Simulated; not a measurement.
# Bi4Fe4O12, PBE +U: a self-consistent calculation at fixed positions

Program: an electronic-structure code (development build), plane waves with its own PAW datasets. The cell matches entry 2102914 of the Crystallography Open Database, at 0.985 times its volume per atom.

## Input

Lengths are in Å, energies in eV and positions fractional. Keys for the starting density, mixing and convergence are left out.

```yaml
crystal:
  lattice:
    - [2.78550408, 1.60821592, 4.62340686]
    - [-5.57100817, 3.21643185, 9.24681372]
    - [0.0, -3.2164219, 4.62340686]
  atoms:
    - { symbol: Bi, position: [0.0, 0.0, 0.0] }
    - { symbol: Bi, position: [0.0, 0.5, 0.0] }
    - { symbol: Bi, position: [0.5, 0.25, 0.5] }
    - { symbol: Bi, position: [0.5, 0.75, 0.5] }
    - { symbol: Fe, position: [0.22155, 0.110775, 0.22155] }
    - { symbol: Fe, position: [0.22155, 0.610775, 0.22155] }
    - { symbol: Fe, position: [0.72155, 0.360775, 0.72155] }
    - { symbol: Fe, position: [0.72155, 0.860775, 0.72155] }
    - { symbol: O, position: [0.40199, 0.261145, 0.93589] }
    - { symbol: O, position: [0.40199, 0.761145, 0.93589] }
    - { symbol: O, position: [0.93589, 0.200995, 0.52229] }
    - { symbol: O, position: [0.93589, 0.700995, 0.52229] }
    - { symbol: O, position: [0.52229, 0.467945, 0.40199] }
    - { symbol: O, position: [0.52229, 0.967945, 0.40199] }
    - { symbol: O, position: [0.43589, 0.011145, 0.90199] }
    - { symbol: O, position: [0.43589, 0.511145, 0.90199] }
    - { symbol: O, position: [0.02229, 0.450995, 0.43589] }
    - { symbol: O, position: [0.02229, 0.950995, 0.43589] }
    - { symbol: O, position: [0.90199, 0.217945, 0.02229] }
    - { symbol: O, position: [0.90199, 0.717945, 0.02229] }
kpoints:
  mp_grid: { grid: [4, 2, 4], shift: [0.5, 0.0, 0.5] }
magnetization:
  spin_polarized: true
scf:
  occupations: { method: methfessel_paxton, width: 0.0123 }
hamiltonian:
  pseudopotentials: { kind: paw }
  xc: pbe
  hubbard:
    projectors: all-electron-ortho-atomic
    sites: [{ species: Fe, l: d, u_eff: 1.33 }]
basis:
  ecutwfc: 420
```

## Result

- Free energy: -74309.4021 eV per cell, -3715.4701 eV per atom (its zero depends on the PAW datasets)
- Energy extrapolated to zero smearing: -74309.4021 eV per cell
- Valence electrons: 196
- k-points at the start of the run: 16 (the crystal's symmetry wasn't imposed)
- Spin: collinear
- Total spin moment of the cell: about 0.0 μB

Electrons near each atom are the smooth valence density's integral over a sphere (radii in Å: Bi 1.40, Fe 1.40, O 0.95). The spheres may overlap, only waves up to 11 Å⁻¹ are summed, and the values aren't ionic charges. The spin moments are the program's own, from other spheres that don't overlap.

| Atom | Electrons | Spin moment, μB |
|---|---|---|
| Bi 1 | 12.64 | 0.00 |
| Bi 2 | 12.64 | 0.00 |
| Bi 3 | 12.64 | 0.00 |
| Bi 4 | 12.64 | 0.00 |
| Fe 5 | 15.93 | 3.61 |
| Fe 6 | 15.93 | 3.61 |
| Fe 7 | 15.93 | -3.61 |
| Fe 8 | 15.93 | -3.61 |
| O 9 | 5.68 | 0.06 |
| O 10 | 5.68 | 0.06 |
| O 11 | 5.68 | 0.06 |
| O 12 | 5.68 | 0.06 |
| O 13 | 5.68 | 0.06 |
| O 14 | 5.68 | 0.06 |
| O 15 | 5.68 | -0.06 |
| O 16 | 5.68 | -0.06 |
| O 17 | 5.68 | -0.06 |
| O 18 | 5.68 | -0.06 |
| O 19 | 5.68 | -0.06 |
| O 20 | 5.68 | -0.06 |

Long-wave Fourier components of the smooth valence density, as its integral over the cell times exp(-iG·r), in electrons:

| h k l | d, Å | Re | Im |
|---|---|---|---|
| 1 2 0 | 3.961 | -20.4 | -31.2 |
| 1 0 1 | 3.961 | -20.4 | -31.2 |
| 0 2 1 | 3.961 | -20.4 | -31.2 |
| 1 4 1 | 2.816 | 52.8 | 16.3 |
| 2 2 1 | 2.816 | 52.8 | 16.3 |
| 1 2 2 | 2.816 | 52.8 | 16.3 |
| 0 2 -1 | 2.785 | 52.9 | 0.00 |
| 1 0 -1 | 2.785 | 52.9 | 0.00 |
| 1 -2 0 | 2.785 | 52.9 | 0.00 |
| 1 4 0 | 2.386 | -16.4 | 13.4 |
| 2 2 0 | 2.386 | 16.4 | -13.4 |
| 1 0 2 | 2.386 | 16.4 | -13.4 |
| 0 2 2 | 2.386 | -16.4 | 13.4 |
| 0 4 1 | 2.386 | 16.4 | -13.4 |

This state isn't known to be the ground state.
